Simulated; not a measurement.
# Co, r2SCAN +U: a self-consistent calculation at fixed positions

Program: an electronic-structure code (development build), plane waves with its own PAW datasets. The cell is a known structure type with other elements put in, then strained and with its atoms displaced. It was generated, and needn't be a real material.

## Input

Lengths are in Å, energies in eV and positions fractional. Keys for the starting density, mixing and convergence are left out.

```yaml
crystal:
  lattice:
    - [-0.019214, 1.781014, 1.782373]
    - [1.738968, 0.058037, 1.705122]
    - [1.788916, 1.75371, 0.008089]
  atoms:
    - { symbol: Co, position: [0.031064, 0.001217, 0.970732], spin: 3.0 }
kpoints:
  mp_grid: { grid: [8, 9, 9], shift: [0.5, 0.5, 0.0] }
magnetization:
  spin_polarized: true
scf:
  occupations: { method: fermi_dirac, width: 0.0109 }
hamiltonian:
  pseudopotentials: { kind: paw }
  xc: r2scan
  hubbard:
    projectors: all-electron-ortho-atomic
    sites: [{ species: Co, l: d, u_eff: 6.9 }]
basis:
  ecutwfc: 500
```

## Result

- Free energy: -5129.0249 eV per cell, -5129.0249 eV per atom (its zero depends on the PAW datasets)
- Energy extrapolated to zero smearing: -5129.0249 eV per cell
- Valence electrons: 17
- k-points at the start of the run: 324
- Spin: collinear
- Total spin moment of the cell: about 1.9 μB

Electrons near each atom are the smooth valence density's integral over a sphere (radii in Å: Co 1.39). The spheres may overlap, only waves up to 11 Å⁻¹ are summed, and the values aren't ionic charges. The spin moments are the program's own, from other spheres that don't overlap.

| Atom | Electrons | Spin moment, μB |
|---|---|---|
| Co 1 | 17.12 | 1.89 |

Eigenvalues of the Hubbard occupation matrices (spin up; spin down):

- Co 1 3d: 0.97 0.97 0.97 0.99 0.99; 0.04 0.04 0.93 0.94 0.94

Long-wave Fourier components of the smooth valence density, as its integral over the cell times exp(-iG·r), in electrons:

| h k l | d, Å | Re | Im |
|---|---|---|---|
| 1 0 0 | 2.068 | 9.73 | -1.92 |
| 1 1 1 | 2.039 | 9.79 | -0.18 |
| 0 0 1 | 2.025 | 9.56 | 1.78 |
| 0 1 0 | 1.949 | 9.41 | -0.07 |
| 0 1 1 | 1.772 | 8.47 | 1.51 |
| 1 1 0 | 1.737 | 8.25 | -1.70 |
| 1 0 1 | 1.736 | 8.41 | -0.09 |
| 1 0 -1 | 1.266 | 5.18 | -2.06 |
| 2 1 1 | 1.260 | 5.46 | -1.19 |
| 1 1 2 | 1.252 | 5.45 | 0.91 |
| 1 -1 0 | 1.229 | 5.23 | -0.99 |
| 1 2 1 | 1.216 | 5.28 | -0.14 |
| 0 1 -1 | 1.199 | 5.10 | -0.99 |
| 0 1 2 | 1.077 | 3.98 | 1.50 |

This state isn't known to be the ground state.
